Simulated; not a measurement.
# Ho2Se4, r2SCAN: a self-consistent calculation at fixed positions

Program: an electronic-structure code (development build), plane waves with its own PAW datasets. The cell is a known structure type with other elements put in, then strained and with its atoms displaced. It was generated, and needn't be a real material.

## Input

Lengths are in Å, energies in eV and positions fractional. Keys for the starting density, mixing and convergence are left out.

```yaml
crystal:
  lattice:
    - [-2.450745, 3.878589, 4.11884]
    - [4.956941, 0.014283, 0.019364]
    - [2.473304, 3.948338, -4.170414]
  atoms:
    - { symbol: Ho, position: [0.768137, 0.520702, 0.720827] }
    - { symbol: Ho, position: [0.22218, 0.456382, 0.356441] }
    - { symbol: Se, position: [0.261522, 0.192746, 0.901422] }
    - { symbol: Se, position: [0.605334, 0.236294, 0.250557] }
    - { symbol: Se, position: [0.760939, 0.848636, 0.120217] }
    - { symbol: Se, position: [0.422395, 0.79715, 0.672657] }
kpoints:
  mp_grid: { grid: [3, 4, 3], shift: [0.5, 0.0, 0.0] }
magnetization:
  spin_polarized: false
scf:
  occupations: { method: fermi_dirac, width: 0.0993 }
  lower_state_search: standard
hamiltonian:
  pseudopotentials: { kind: paw }
  xc: r2scan
basis:
  ecutwfc: 500
```

## Result

- Free energy: -44573.0032 eV per cell, -7428.8339 eV per atom (its zero depends on the PAW datasets)
- Energy extrapolated to zero smearing: -44572.5984 eV per cell
- Valence electrons: 106
- k-points at the start of the run: 19
- Spin: not polarised

Electrons near each atom are the smooth valence density's integral over a sphere (radii in Å: Ho 1.40, Se 1.40). The spheres may overlap, only waves up to 11 Å⁻¹ are summed, and the values aren't ionic charges.

| Atom | Electrons |
|---|---|
| Ho 1 | 18.80 |
| Ho 2 | 18.79 |
| Se 3 | 14.99 |
| Se 4 | 14.95 |
| Se 5 | 14.94 |
| Se 6 | 15.04 |

Long-wave Fourier components of the smooth valence density, as the integral over the cell of the density times exp(-iG·r), in electrons:

| h k l | d, Å | Re | Im |
|---|---|---|---|
| 0 0 1 | 5.735 | 0.79 | 0.49 |
| 1 0 0 | 5.659 | -18.7 | 2.21 |
| 0 1 0 | 4.272 | -14.7 | -4.38 |
| 1 -1 -1 | 4.242 | 2.15 | -9.85 |
| 0 1 1 | 4.199 | 5.12 | -9.47 |
| 1 -1 0 | 4.176 | 6.82 | 1.05 |
| 1 0 -1 | 4.154 | 1.82 | 10.2 |
| 1 0 1 | 3.913 | 4.54 | 6.93 |
| 0 1 -1 | 2.966 | 29.3 | -1.58 |
| 1 -1 -2 | 2.954 | 16.2 | 4.51 |
| 1 1 0 | 2.952 | -19.8 | 1.21 |
| 2 -1 -1 | 2.925 | -41.7 | -1.17 |
| 0 1 2 | 2.893 | 44.8 | -11.5 |
| 1 -1 1 | 2.888 | 32.5 | -9.73 |

This state isn't known to be the ground state. Spin polarisation was switched off, and a magnetic state may lie much lower.
